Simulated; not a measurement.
# Ni3Nd, r2SCAN: a self-consistent calculation at fixed positions

Program: an electronic-structure code (development build), plane waves with its own PAW datasets. The cell is a known structure type with other elements put in, at an estimated volume. It was generated, and needn't be a real material.

## Input

Lengths are in Å, energies in eV and positions fractional. Keys for the starting density, mixing and convergence are left out.

```yaml
crystal:
  lattice:
    - [0.0, 3.908642, 0.0]
    - [3.908642, 0.0, 0.0]
    - [1.954321, 1.954321, -4.016946]
  atoms:
    - { symbol: Ni, position: [0.75, 0.25, 0.5] }
    - { symbol: Ni, position: [0.25, 0.75, 0.5] }
    - { symbol: Nd, position: [0.0, 0.0, 0.0] }
    - { symbol: Ni, position: [0.5, 0.5, 0.0] }
kpoints:
  mp_grid: { grid: [5, 5, 5], shift: [0.0, 0.0, 0.0] }
magnetization:
  spin_polarized: false
scf:
  occupations: { method: fermi_dirac }
  lower_state_search: standard
hamiltonian:
  pseudopotentials: { kind: paw }
  xc: r2scan
basis:
  ecutwfc: 500
```

## Result

- Free energy: -24878.6090 eV per cell, -6219.6523 eV per atom (its zero depends on the PAW datasets)
- Energy extrapolated to zero smearing: -24878.4089 eV per cell
- Valence electrons: 68
- k-points at the start of the run: 63 (the crystal's symmetry wasn't imposed)
- Spin: not polarised

Electrons near each atom are the smooth valence density's integral over a sphere (radii in Å: Ni 1.38, Nd 1.40). The spheres may overlap, only waves up to 11 Å⁻¹ are summed, and the values aren't ionic charges.

| Atom | Electrons |
|---|---|
| Ni 1 | 17.52 |
| Ni 2 | 17.52 |
| Nd 3 | 11.74 |
| Ni 4 | 17.54 |

Long-wave Fourier components of the smooth valence density, as the integral over the cell of the density times exp(-iG·r), in electrons:

| h k l | d, Å | Re | Im |
|---|---|---|---|
| 0 0 1 | 4.017 | -6.50 | 0.00 |
| 0 1 0 | 3.515 | -6.79 | 0.00 |
| 0 1 1 | 3.515 | -6.79 | 0.00 |
| 1 0 0 | 3.515 | -6.79 | 0.00 |
| 1 0 1 | 3.515 | -6.79 | 0.00 |
| 1 1 1 | 2.764 | -7.23 | 0.00 |
| 1 -1 0 | 2.764 | -7.23 | 0.00 |
| 1 1 0 | 2.277 | 38.9 | 0.00 |
| 1 1 2 | 2.277 | 38.9 | 0.00 |
| 1 -1 1 | 2.277 | 38.9 | 0.00 |
| 1 -1 -1 | 2.277 | 38.9 | 0.00 |
| 0 1 2 | 2.209 | -7.42 | 0.00 |
| 0 1 -1 | 2.209 | -7.42 | 0.00 |
| 1 0 2 | 2.209 | -7.44 | 0.00 |

This state isn't known to be the ground state. Spin polarisation was switched off, and a magnetic state may lie much lower.
